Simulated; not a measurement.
# Cr2, PBE: a self-consistent calculation at fixed positions

Program: an electronic-structure code (development build), plane waves with its own PAW datasets. The cell is a known structure type with other elements put in, at an estimated volume. It was generated, and needn't be a real material.

## Input

Lengths are in Å, energies in eV and positions fractional. Keys for the starting density, mixing and convergence are left out.

```yaml
crystal:
  lattice:
    - [2.593284, 0.0, 0.0]
    - [-1.296642, 2.245852, 0.0]
    - [0.0, 0.0, 4.064322]
  atoms:
    - { symbol: Cr, position: [0.33333, 0.66667, 0.25] }
    - { symbol: Cr, position: [0.66666, 0.33333, 0.75] }
kpoints:
  mp_grid: { grid: [8, 8, 5], shift: [0.0, 0.0, 0.5] }
magnetization:
  spin_polarized: false
scf:
  occupations: { method: fermi_dirac }
  lower_state_search: "off"
hamiltonian:
  pseudopotentials: { kind: paw }
  xc: pbe
basis:
  ecutwfc: 420
```

## Result

- Free energy: -6754.5852 eV per cell, -3377.2926 eV per atom (its zero depends on the PAW datasets)
- Energy extrapolated to zero smearing: -6754.5134 eV per cell
- Valence electrons: 28
- k-points at the start of the run: 30
- Spin: not polarised

Electrons near each atom are the smooth valence density's integral over a sphere (radii in Å: Cr 1.40). The spheres may overlap, only waves up to 11 Å⁻¹ are summed, and the values aren't ionic charges.

| Atom | Electrons |
|---|---|
| Cr 1 | 13.93 |
| Cr 2 | 13.93 |

Long-wave Fourier components of the smooth valence density, as its integral over the cell times exp(-iG·r), in electrons:

| h k l | d, Å | Re | Im |
|---|---|---|---|
| 0 1 0 | 2.246 | -7.43 | 0.00 |
| 1 0 0 | 2.246 | -7.43 | 0.00 |
| 1 -1 0 | 2.246 | -7.43 | 0.00 |
| 0 0 2 | 2.032 | -13.3 | 0.00 |
| 1 0 1 | 1.966 | -11.1 | 0.00 |
| 1 0 -1 | 1.966 | 11.1 | 0.00 |
| 1 -1 1 | 1.966 | 11.1 | 0.00 |
| 1 -1 -1 | 1.966 | -11.1 | 0.00 |
| 0 1 1 | 1.966 | 11.1 | 0.00 |
| 0 1 -1 | 1.966 | -11.1 | 0.00 |
| 0 1 2 | 1.507 | 4.52 | 0.00 |
| 0 1 -2 | 1.507 | 4.52 | 0.00 |
| 1 0 2 | 1.507 | 4.52 | 0.00 |
| 1 0 -2 | 1.507 | 4.52 | 0.00 |

This state isn't known to be the ground state.
